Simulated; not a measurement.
# Au2Si2Ho, r2SCAN: a self-consistent calculation at fixed positions

Program: an electronic-structure code (development build), plane waves with its own PAW datasets. The cell is a known structure type with other elements put in, at an estimated volume. It was generated, and needn't be a real material.

## Input

Lengths are in Å, energies in eV and positions fractional. Keys for the starting density, mixing and convergence are left out.

```yaml
crystal:
  lattice:
    - [0.0, 4.284959, 0.0]
    - [4.284959, 0.0, 0.0]
    - [2.14248, 2.14248, -5.087349]
  atoms:
    - { symbol: Au, position: [0.75, 0.25, 0.5] }
    - { symbol: Au, position: [0.25, 0.75, 0.5] }
    - { symbol: Si, position: [0.3877, 0.3877, 0.2246] }
    - { symbol: Si, position: [0.6123, 0.6123, 0.7754] }
    - { symbol: Ho, position: [0.0, 0.0, 0.0] }
kpoints:
  mp_grid: { grid: [5, 5, 4], shift: [0.5, 0.5, 0.5] }
magnetization:
  spin_polarized: false
scf:
  occupations: { method: fermi_dirac, width: 0.1335 }
  lower_state_search: standard
hamiltonian:
  pseudopotentials: { kind: paw }
  xc: r2scan
basis:
  ecutwfc: 500
```

## Result

- Free energy: -38936.2532 eV per cell, -7787.2506 eV per atom (its zero depends on the PAW datasets)
- Energy extrapolated to zero smearing: -38935.9723 eV per cell
- Valence electrons: 67
- k-points at the start of the run: 50 (the crystal's symmetry wasn't imposed)
- Spin: not polarised

Electrons near each atom are the smooth valence density's integral over a sphere (radii in Å: Au 1.40, Si 1.40, Ho 1.40). The spheres may overlap, only waves up to 11 Å⁻¹ are summed, and the values aren't ionic charges.

| Atom | Electrons |
|---|---|
| Au 1 | 18.05 |
| Au 2 | 18.05 |
| Si 3 | 3.60 |
| Si 4 | 3.60 |
| Ho 5 | 18.84 |

Long-wave Fourier components of the smooth valence density, as its integral over the cell times exp(-iG·r), in electrons:

| h k l | d, Å | Re | Im |
|---|---|---|---|
| 0 0 1 | 5.087 | -13.4 | 0.00 |
| 0 1 1 | 3.949 | 12.9 | 0.00 |
| 1 0 1 | 3.949 | 12.9 | 0.00 |
| 0 1 0 | 3.949 | 12.9 | 0.00 |
| 1 0 0 | 3.949 | 12.9 | 0.00 |
| 1 -1 0 | 3.030 | -7.89 | 0.00 |
| 1 1 1 | 3.030 | -7.90 | 0.00 |
| 0 1 2 | 2.659 | 13.0 | 0.00 |
| 1 0 2 | 2.659 | 13.0 | 0.00 |
| 0 1 -1 | 2.659 | 13.0 | 0.00 |
| 1 0 -1 | 2.659 | 13.0 | 0.00 |
| 1 1 2 | 2.603 | 32.8 | 0.00 |
| 1 -1 1 | 2.603 | 32.8 | 0.00 |
| 1 -1 -1 | 2.603 | 32.8 | 0.00 |

This state isn't known to be the ground state.
